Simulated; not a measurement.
# F3RbCaPdMn3N, a composed functional: a self-consistent calculation at fixed positions

Program: an electronic-structure code (development build), plane waves with its own PAW datasets. The cell is a stack of two films. It was generated, and needn't be a real material.

## Input

Lengths are in Å, energies in eV and positions fractional. Keys for the starting density, mixing and convergence are left out.

```yaml
crystal:
  lattice:
    - [4.246354, -0.024141, -0.119239]
    - [0.024141, -4.350389, -0.182876]
    - [-0.266804, 0.409193, 8.916984]
  atoms:
    - { symbol: F, position: [0.587303, 0.128168, 0.390948] }
    - { symbol: F, position: [0.180204, 0.111582, 0.134049] }
    - { symbol: F, position: [0.166307, 0.639595, 0.38366] }
    - { symbol: Rb, position: [0.622211, 0.625326, 0.134345] }
    - { symbol: Ca, position: [0.119636, 0.179543, 0.389646] }
    - { symbol: Pd, position: [0.581777, 0.463671, 0.660366] }
    - { symbol: Mn, position: [0.551694, 0.894935, 0.852717] }
    - { symbol: Mn, position: [0.074953, 0.905764, 0.668] }
    - { symbol: Mn, position: [0.10012, 0.481187, 0.858952] }
    - { symbol: "N", position: [0.119166, 0.967192, 0.85428] }
kpoints:
  mp_grid: { grid: [4, 4, 2], shift: [0.5, 0.0, 0.5] }
magnetization:
  spin_polarized: false
scf:
  occupations: { method: fermi_dirac, width: 0.0106 }
  lower_state_search: "off"
hamiltonian:
  pseudopotentials: { kind: paw }
  xc: { exchange: r2scan, correlation: pbesol }
basis:
  ecutwfc: 500
```

## Result

- Free energy: -26645.6628 eV per cell, -2664.5663 eV per atom (its zero depends on the PAW datasets)
- Energy extrapolated to zero smearing: -26645.6623 eV per cell
- Valence electrons: 108
- k-points at the start of the run: 16
- Spin: not polarised

Electrons near each atom are the smooth valence density's integral over a sphere (radii in Å: F 0.96, Rb 1.40, Ca 1.40, Pd 1.40, Mn 1.40, N 1.02). The spheres may overlap, only waves up to 11 Å⁻¹ are summed, and the values aren't ionic charges.

| Atom | Electrons |
|---|---|
| F 1 | 6.79 |
| F 2 | 6.72 |
| F 3 | 6.77 |
| Rb 4 | 7.50 |
| Ca 5 | 8.88 |
| Pd 6 | 17.19 |
| Mn 7 | 14.66 |
| Mn 8 | 15.02 |
| Mn 9 | 14.27 |
| N 10 | 5.10 |

Long-wave Fourier components of the smooth valence density, as its integral over the cell times exp(-iG·r), in electrons:

| h k l | d, Å | Re | Im |
|---|---|---|---|
| 0 0 1 | 8.881 | -3.15 | 27.2 |
| 0 0 2 | 4.441 | -18.2 | 11.8 |
| 0 1 0 | 4.337 | 1.73 | 4.50 |
| 1 0 0 | 4.241 | 1.06 | -13.4 |
| 0 1 -1 | 4.039 | 13.2 | 11.3 |
| 1 0 -1 | 3.915 | 1.82 | 0.24 |
| 0 1 1 | 3.770 | -11.2 | 2.78 |
| 1 0 1 | 3.744 | -2.90 | -2.16 |
| 0 1 -2 | 3.248 | -1.06 | -10.8 |
| 1 0 -2 | 3.159 | -10.0 | -5.08 |
| 1 1 0 | 3.043 | 3.18 | -6.80 |
| 1 -1 0 | 3.021 | 6.01 | -4.66 |
| 1 0 2 | 2.983 | 9.92 | 5.63 |
| 0 1 2 | 2.976 | 0.99 | 0.23 |

This state isn't known to be the ground state.
